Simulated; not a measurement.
# YV2O8K3, PBE: a self-consistent calculation at fixed positions

Program: an electronic-structure code (development build), plane waves with its own PAW datasets. The cell is strained, with displaced atoms. It was generated, and needn't be a real material.

## Input

Lengths are in Å, energies in eV and positions fractional. Keys for the starting density, mixing and convergence are left out.

```yaml
crystal:
  lattice:
    - [5.89201159, -0.00200302, -0.05280921]
    - [-2.94774046, 5.00098492, 0.05068157]
    - [-0.06841819, 0.03631829, 7.9618989]
  atoms:
    - { symbol: "Y", position: [0.9968168, 0.01129565, 0.49615223] }
    - { symbol: V, position: [0.65914042, 0.33744057, 0.75114912] }
    - { symbol: V, position: [0.32965554, 0.66104054, 0.24035481] }
    - { symbol: O, position: [0.66204151, 0.33370337, 0.94750166] }
    - { symbol: O, position: [0.33037764, 0.64033268, 0.03848808] }
    - { symbol: O, position: [0.36888698, 0.17532757, 0.67276918] }
    - { symbol: O, position: [0.81800484, 0.17072963, 0.66419035] }
    - { symbol: O, position: [0.8267412, 0.6565934, 0.68166553] }
    - { symbol: O, position: [0.16165645, 0.35741959, 0.32572722] }
    - { symbol: O, position: [0.16441157, 0.8330918, 0.31547098] }
    - { symbol: O, position: [0.66448104, 0.82726437, 0.31974867] }
    - { symbol: K, position: [0.6494699, 0.31226531, 0.29027201] }
    - { symbol: K, position: [0.3315939, 0.66533892, 0.70842205] }
    - { symbol: K, position: [0.00897085, 0.01650493, 0.00857252] }
kpoints:
  mp_grid: { grid: [4, 4, 3], shift: [0.0, 0.5, 0.0] }
magnetization:
  spin_polarized: false
scf:
  occupations: { method: fermi_dirac, width: 0.0333 }
  lower_state_search: "off"
hamiltonian:
  pseudopotentials: { kind: paw }
  xc: pbe
basis:
  ecutwfc: 420
```

## Result

- Free energy: -18841.6675 eV per cell, -1345.8334 eV per atom (its zero depends on the PAW datasets)
- Energy extrapolated to zero smearing: -18841.6675 eV per cell
- Valence electrons: 112
- k-points at the start of the run: 24
- Spin: not polarised

Electrons near each atom are the smooth valence density's integral over a sphere (radii in Å: Y 1.40, V 1.40, O 0.95, K 1.40). The spheres may overlap, only waves up to 11 Å⁻¹ are summed, and the values aren't ionic charges.

| Atom | Electrons |
|---|---|
| Y 1 | 9.05 |
| V 2 | 15.81 |
| V 3 | 14.82 |
| O 4 | 5.82 |
| O 5 | 5.74 |
| O 6 | 5.85 |
| O 7 | 5.70 |
| O 8 | 5.76 |
| O 9 | 5.80 |
| O 10 | 5.66 |
| O 11 | 5.70 |
| K 12 | 7.85 |
| K 13 | 7.85 |
| K 14 | 7.79 |

Long-wave Fourier components of the smooth valence density, as its integral over the cell times exp(-iG·r), in electrons:

| h k l | d, Å | Re | Im |
|---|---|---|---|
| 0 0 1 | 7.961 | -9.27 | -0.47 |
| 1 -1 0 | 5.077 | -3.47 | 0.56 |
| 1 0 0 | 5.075 | -4.98 | 0.12 |
| 0 1 0 | 5.000 | -4.78 | -2.08 |
| 1 -1 -1 | 4.320 | -23.8 | 0.83 |
| 1 0 -1 | 4.299 | 12.2 | 0.59 |
| 1 0 1 | 4.259 | -24.4 | -4.12 |
| 0 1 1 | 4.252 | 9.91 | -0.62 |
| 1 -1 1 | 4.243 | 14.0 | -0.63 |
| 0 1 -1 | 4.216 | -24.4 | 2.18 |
| 0 0 2 | 3.980 | -27.1 | -1.48 |
| 1 -1 -2 | 3.163 | 15.0 | 2.22 |
| 1 0 -2 | 3.148 | 20.8 | -1.09 |
| 0 1 2 | 3.128 | 19.6 | -2.31 |

This state isn't known to be the ground state.
